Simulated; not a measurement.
# O6Cu4Sr2, r2SCAN: a self-consistent calculation at fixed positions

Program: an electronic-structure code (development build), plane waves with its own PAW datasets. The cell matches entry 4124613 of the Crystallography Open Database, at 1.025 times its volume per atom.

## Input

Lengths are in Å, energies in eV and positions fractional. Keys for the starting density, mixing and convergence are left out.

```yaml
crystal:
  lattice:
    - [1.98207044, 5.82974647, -3.52177611]
    - [1.98207044, -5.82974647, 0.0]
    - [1.98207044, 5.82974647, 3.52177611]
  atoms:
    - { symbol: O, position: [0.25, 0.5, 0.25] }
    - { symbol: O, position: [0.75, 0.5, 0.75] }
    - { symbol: Cu, position: [0.1671, 0.6658, 0.1671] }
    - { symbol: Cu, position: [0.6671, 0.6658, 0.6671] }
    - { symbol: Cu, position: [0.3329, 0.3342, 0.3329] }
    - { symbol: Cu, position: [0.8329, 0.3342, 0.8329] }
    - { symbol: O, position: [0.08495, 0.8301, 0.08495] }
    - { symbol: O, position: [0.58495, 0.8301, 0.58495] }
    - { symbol: O, position: [0.41505, 0.1699, 0.41505] }
    - { symbol: O, position: [0.91505, 0.1699, 0.91505] }
    - { symbol: Sr, position: [0.25, 0.0, 0.75] }
    - { symbol: Sr, position: [0.75, 0.0, 0.25] }
kpoints:
  mp_grid: { grid: [4, 5, 4], shift: [0.5, 0.0, 0.5] }
magnetization:
  spin_polarized: true
scf:
  occupations: { method: fermi_dirac }
hamiltonian:
  pseudopotentials: { kind: paw }
  xc: r2scan
basis:
  ecutwfc: 500
```

## Result

- Free energy: -37049.5356 eV per cell, -3087.4613 eV per atom (its zero depends on the PAW datasets)
- Energy extrapolated to zero smearing: -37049.5339 eV per cell
- Valence electrons: 132
- k-points at the start of the run: 40 (the crystal's symmetry wasn't imposed)
- Spin: collinear
- Total spin moment of the cell: about 0.0 μB

Electrons near each atom are the smooth valence density's integral over a sphere (radii in Å: O 0.95, Cu 1.40, Sr 1.40). The spheres may overlap, only waves up to 11 Å⁻¹ are summed, and the values aren't ionic charges. The spin moments are the program's own, from other spheres that don't overlap.

| Atom | Electrons | Spin moment, μB |
|---|---|---|
| O 1 | 5.71 | 0.00 |
| O 2 | 5.71 | 0.00 |
| Cu 3 | 19.04 | 0.51 |
| Cu 4 | 19.04 | -0.51 |
| Cu 5 | 19.04 | -0.51 |
| Cu 6 | 19.04 | 0.51 |
| O 7 | 5.69 | 0.07 |
| O 8 | 5.69 | -0.07 |
| O 9 | 5.69 | -0.07 |
| O 10 | 5.69 | 0.07 |
| Sr 11 | 8.10 | 0.00 |
| Sr 12 | 8.10 | 0.00 |

Long-wave Fourier components of the smooth valence density, as its integral over the cell times exp(-iG·r), in electrons:

| h k l | d, Å | Re | Im |
|---|---|---|---|
| 1 -1 1 | 5.830 | -19.4 | 0.00 |
| 0 1 0 | 3.753 | -20.3 | 0.00 |
| 1 0 1 | 3.753 | -20.3 | 0.00 |
| 1 0 -1 | 3.522 | 80.1 | 0.00 |
| 0 1 -2 | 3.014 | -38.2 | 0.00 |
| 2 -1 0 | 3.014 | -38.2 | 0.00 |
| 2 -2 2 | 2.915 | -19.2 | 0.00 |
| 1 -2 1 | 2.775 | 38.4 | 0.00 |
| 2 -1 2 | 2.775 | 38.4 | 0.00 |
| 1 1 -1 | 2.568 | -34.9 | 0.00 |
| 1 -1 -1 | 2.568 | -34.9 | 0.00 |
| 0 0 2 | 2.568 | -34.9 | 0.00 |
| 2 0 0 | 2.568 | -34.9 | 0.00 |
| 1 -2 3 | 2.245 | -30.7 | 0.00 |

This state isn't known to be the ground state.
